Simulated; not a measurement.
# O3PbTi, PBE: a self-consistent calculation at fixed positions

Program: an electronic-structure code (development build), plane waves with its own PAW datasets. The cell matches entry 1521255 of the Crystallography Open Database, at 1.000 times its volume per atom.

## Input

Lengths are in Å, energies in eV and positions fractional. Keys for the starting density, mixing and convergence are left out.

```yaml
crystal:
  lattice:
    - [3.9039, 0.0, 0.0]
    - [0.0, 3.9039, 0.0]
    - [0.0, 0.0, 4.1348]
  atoms:
    - { symbol: O, position: [0.5, 0.0, 0.613] }
    - { symbol: O, position: [0.0, 0.5, 0.613] }
    - { symbol: O, position: [0.5, 0.5, 0.1339] }
    - { symbol: Pb, position: [0.0, 0.0, 0.0] }
    - { symbol: Ti, position: [0.5, 0.5, 0.5281] }
kpoints:
  mp_grid: { grid: [5, 5, 4], shift: [0.5, 0.5, 0.0] }
magnetization:
  spin_polarized: false
scf:
  occupations: { method: fermi_dirac, width: 0.0103 }
  lower_state_search: "off"
hamiltonian:
  pseudopotentials: { kind: paw }
  xc: pbe
basis:
  ecutwfc: 420
```

## Result

- Free energy: -16112.1774 eV per cell, -3222.4355 eV per atom (its zero depends on the PAW datasets)
- Energy extrapolated to zero smearing: -16112.1774 eV per cell
- Valence electrons: 44
- k-points at the start of the run: 18
- Spin: not polarised

Electrons near each atom are the smooth valence density's integral over a sphere (radii in Å: O 0.95, Pb 1.40, Ti 1.40). The spheres may overlap, only waves up to 11 Å⁻¹ are summed, and the values aren't ionic charges.

| Atom | Electrons |
|---|---|
| O 1 | 5.71 |
| O 2 | 5.71 |
| O 3 | 5.81 |
| Pb 4 | 11.83 |
| Ti 5 | 12.54 |

Long-wave Fourier components of the smooth valence density, as its integral over the cell times exp(-iG·r), in electrons:

| h k l | d, Å | Re | Im |
|---|---|---|---|
| 0 0 1 | 4.135 | -3.52 | 4.42 |
| 0 1 0 | 3.904 | -4.35 | 0.00 |
| 1 0 0 | 3.904 | -4.35 | 0.00 |
| 0 1 1 | 2.839 | 10.9 | 2.01 |
| 0 1 -1 | 2.839 | 10.9 | -2.01 |
| 1 0 1 | 2.839 | 10.9 | 2.01 |
| 1 0 -1 | 2.839 | 10.9 | -2.01 |
| 1 1 0 | 2.760 | 9.27 | 0.00 |
| 1 -1 0 | 2.760 | 9.27 | 0.00 |
| 1 1 1 | 2.296 | 7.66 | -6.46 |
| 1 1 -1 | 2.296 | 7.66 | 6.46 |
| 1 -1 1 | 2.296 | 7.66 | -6.46 |
| 1 -1 -1 | 2.296 | 7.66 | 6.46 |
| 0 0 2 | 2.067 | 9.76 | -11.2 |

This state isn't known to be the ground state.
